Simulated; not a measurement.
# W2Hg2O8, a composed functional: a self-consistent calculation at fixed positions

Program: an electronic-structure code (development build), plane waves with its own PAW datasets. The cell matches entry 2012578 of the Crystallography Open Database, at 1.038 times its volume per atom.

## Input

Lengths are in Å, energies in eV and positions fractional. Keys for the starting density, mixing and convergence are left out.

```yaml
crystal:
  lattice:
    - [0.0, 6.08282, 0.0]
    - [5.760461, -3.04141, 0.0]
    - [2.052496, 0.0, -4.788375]
  atoms:
    - { symbol: W, position: [0.1868, 0.0, 0.75] }
    - { symbol: W, position: [0.8132, 0.0, 0.25] }
    - { symbol: Hg, position: [0.5, 0.5, 0.0] }
    - { symbol: Hg, position: [0.0, 0.5, 0.5] }
    - { symbol: O, position: [0.1884, 0.1932, 0.9709] }
    - { symbol: O, position: [0.9952, 0.8068, 0.5291] }
    - { symbol: O, position: [0.8116, 0.8068, 0.0291] }
    - { symbol: O, position: [0.0048, 0.1932, 0.4709] }
    - { symbol: O, position: [0.4811, 0.2302, 0.5277] }
    - { symbol: O, position: [0.2509, 0.7698, 0.9723] }
    - { symbol: O, position: [0.5189, 0.7698, 0.4723] }
    - { symbol: O, position: [0.7491, 0.2302, 0.0277] }
kpoints:
  mp_grid: { grid: [4, 4, 4], shift: [0.0, 0.5, 0.0] }
magnetization:
  spin_polarized: false
scf:
  occupations: { method: fermi_dirac, width: 0.019 }
  lower_state_search: "off"
hamiltonian:
  pseudopotentials: { kind: paw }
  xc: { exchange: { pbe: 0.8, rpbe: 0.2 }, correlation: lyp }
basis:
  ecutwfc: 420
```

## Result

- Free energy: -52900.7365 eV per cell, -4408.3947 eV per atom (its zero depends on the PAW datasets)
- Energy extrapolated to zero smearing: -52900.7365 eV per cell
- Valence electrons: 116
- k-points at the start of the run: 22
- Spin: not polarised

Electrons near each atom are the smooth valence density's integral over a sphere (radii in Å: W 1.40, Hg 1.40, O 0.95). The spheres may overlap, only waves up to 11 Å⁻¹ are summed, and the values aren't ionic charges.

| Atom | Electrons |
|---|---|
| W 1 | 13.54 |
| W 2 | 13.54 |
| Hg 3 | 18.52 |
| Hg 4 | 18.52 |
| O 5 | 5.75 |
| O 6 | 5.75 |
| O 7 | 5.75 |
| O 8 | 5.75 |
| O 9 | 5.73 |
| O 10 | 5.73 |
| O 11 | 5.73 |
| O 12 | 5.73 |

Long-wave Fourier components of the smooth valence density, as its integral over the cell times exp(-iG·r), in electrons:

| h k l | d, Å | Re | Im |
|---|---|---|---|
| 0 1 0 | 5.295 | -1.58 | 0.00 |
| 1 0 0 | 5.274 | 12.4 | 0.00 |
| 1 -1 0 | 5.274 | 12.4 | 0.00 |
| 1 0 1 | 3.952 | -5.67 | 0.00 |
| 1 -1 -1 | 3.952 | 5.67 | 0.00 |
| 1 0 -1 | 3.243 | -40.4 | 0.00 |
| 1 -1 1 | 3.243 | 40.4 | 0.00 |
| 1 1 1 | 3.097 | 39.0 | 0.00 |
| 1 -2 -1 | 3.097 | -39.0 | 0.00 |
| 1 1 0 | 3.053 | 8.60 | 0.00 |
| 1 -2 0 | 3.053 | 8.60 | 0.00 |
| 2 -1 0 | 3.041 | -30.1 | 0.00 |
| 0 2 0 | 2.647 | 6.49 | 0.00 |
| 2 0 0 | 2.637 | 15.7 | 0.00 |

This state isn't known to be the ground state.
